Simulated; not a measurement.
# CH3, PBE: a self-consistent calculation at fixed positions

Program: an electronic-structure code (development build), plane waves with its own PAW datasets. The system is an isolated atom, molecule or cluster in a periodic box.

## Input

Lengths are in Å, energies in eV and positions fractional. Keys for the starting density, mixing and convergence are left out.

```yaml
crystal:
  lattice:
    - [10.016129, 0.0, 0.0]
    - [0.0, 9.851412, 0.0]
    - [0.0, 0.0, 10.665004]
  atoms:
    - { symbol: C, position: [0.537250361, 0.488164256, 0.487680341], spin: 1.0 }
    - { symbol: H, position: [0.552183455, 0.536517899, 0.583570722], spin: 0.0 }
    - { symbol: H, position: [0.447816545, 0.436276977, 0.49749534], spin: 0.0 }
    - { symbol: H, position: [0.531458695, 0.563723023, 0.416429278], spin: 0.0 }
kpoints:
  mp_grid: { grid: [1, 1, 1], shift: [0.0, 0.0, 0.0] }
magnetization:
  spin_polarized: true
scf:
  occupations: { method: fermi_dirac, width: 0.0329 }
hamiltonian:
  pseudopotentials: { kind: paw }
  xc: pbe
basis:
  ecutwfc: 420
```

## Result

- Free energy: -296.8725 eV per cell, -74.2181 eV per atom (its zero depends on the PAW datasets)
- Energy extrapolated to zero smearing: -296.8725 eV per cell
- Valence electrons: 7
- k-points at the start of the run: 1
- Spin: collinear
- Total spin moment of the cell: about 1.0 μB

Electrons near each atom are the smooth valence density's integral over a sphere (radii in Å: C 1.06, H 0.66). The spheres may overlap, only waves up to 11 Å⁻¹ are summed, and the values aren't ionic charges. The spin moments are the program's own, from other spheres that don't overlap.

| Atom | Electrons | Spin moment, μB |
|---|---|---|
| C 1 | 4.21 | 0.16 |
| H 2 | 0.81 | 0.00 |
| H 3 | 0.94 | 0.00 |
| H 4 | 0.90 | 0.00 |

Long-wave Fourier components of the smooth valence density, as its integral over the cell times exp(-iG·r), in electrons:

| h k l | d, Å | Re | Im |
|---|---|---|---|
| 0 0 1 | 10.665 | -6.46 | -0.32 |
| 1 0 0 | 10.016 | -6.44 | 1.12 |
| 0 1 0 | 9.851 | -6.48 | -0.10 |
| 1 0 1 | 7.301 | 5.96 | -0.70 |
| 1 0 -1 | 7.301 | 5.94 | -1.32 |
| 0 1 1 | 7.237 | 6.03 | 0.44 |
| 0 1 -1 | 7.237 | 5.96 | -0.12 |
| 1 1 0 | 7.024 | 5.81 | -0.97 |
| 1 -1 0 | 7.024 | 6.13 | -1.14 |
| 1 1 1 | 5.866 | -5.42 | 0.54 |
| 1 1 -1 | 5.866 | -5.34 | 1.09 |
| 1 -1 1 | 5.866 | -5.63 | 0.82 |
| 1 -1 -1 | 5.866 | -5.70 | 1.36 |
| 0 0 2 | 5.332 | 5.09 | 0.56 |

This state isn't known to be the ground state.
